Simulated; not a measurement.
# Cl3Cr, PBE0: a self-consistent calculation at fixed positions

Program: an electronic-structure code (development build), plane waves with its own PAW datasets. The cell is a known structure type with other elements put in, then strained and with its atoms displaced. It was generated, and needn't be a real material.

## Input

Lengths are in Å, energies in eV and positions fractional. Keys for the starting density, mixing and convergence are left out.

```yaml
crystal:
  lattice:
    - [4.71624, 0.009116, 0.011377]
    - [0.009116, 4.783564, -0.084982]
    - [0.011377, -0.084982, 4.853819]
  atoms:
    - { symbol: Cl, position: [0.465198, 0.042575, 0.018417], spin: 0.0 }
    - { symbol: Cl, position: [0.984301, 0.501326, 0.037733], spin: 0.0 }
    - { symbol: Cl, position: [0.033447, 0.994182, 0.553925], spin: 0.0 }
    - { symbol: Cr, position: [0.048472, 0.011339, 0.004975], spin: 3.0 }
kpoints:
  mp_grid: { grid: [4, 4, 4], shift: [0, 0, 0] }
magnetization:
  spin_polarized: true
scf:
  occupations: { method: fermi_dirac }
hamiltonian:
  pseudopotentials: { kind: paw }
  xc: pbe0
basis:
  ecutwfc: 420
```

## Result

- Free energy: -6621.4823 eV per cell, -1655.3706 eV per atom (its zero depends on the PAW datasets)
- Energy extrapolated to zero smearing: -6621.4823 eV per cell
- Valence electrons: 35
- k-points at the start of the run: 36
- Spin: collinear
- Total spin moment of the cell: about 3.0 μB

Electrons near each atom are the smooth valence density's integral over a sphere (radii in Å: Cl 1.28, Cr 1.40). The spheres may overlap, only waves up to 11 Å⁻¹ are summed, and the values aren't ionic charges. The spin moments are the program's own, from other spheres that don't overlap.

| Atom | Electrons | Spin moment, μB |
|---|---|---|
| Cl 1 | 6.45 | 0.04 |
| Cl 2 | 6.26 | -0.02 |
| Cl 3 | 6.30 | 0.00 |
| Cr 4 | 13.51 | 2.42 |

Long-wave Fourier components of the smooth valence density, as its integral over the cell times exp(-iG·r), in electrons:

| h k l | d, Å | Re | Im |
|---|---|---|---|
| 0 0 1 | 4.851 | 16.9 | -0.37 |
| 0 1 0 | 4.781 | 16.4 | -1.99 |
| 1 0 0 | 4.716 | 16.1 | -5.24 |
| 0 1 -1 | 3.467 | 6.10 | -3.61 |
| 1 0 1 | 3.390 | 5.76 | -2.14 |
| 1 0 -1 | 3.373 | 5.42 | -3.40 |
| 1 1 0 | 3.364 | 4.97 | -4.62 |
| 1 -1 0 | 3.351 | 5.84 | -5.66 |
| 0 1 1 | 3.347 | 5.71 | -0.25 |
| 1 -1 1 | 2.794 | -0.13 | -1.32 |
| 1 1 -1 | 2.793 | -0.92 | -4.95 |
| 1 1 1 | 2.737 | -0.68 | -1.08 |
| 1 -1 -1 | 2.722 | 0.21 | -4.90 |
| 0 0 2 | 2.426 | 14.3 | -3.66 |

This state isn't known to be the ground state.
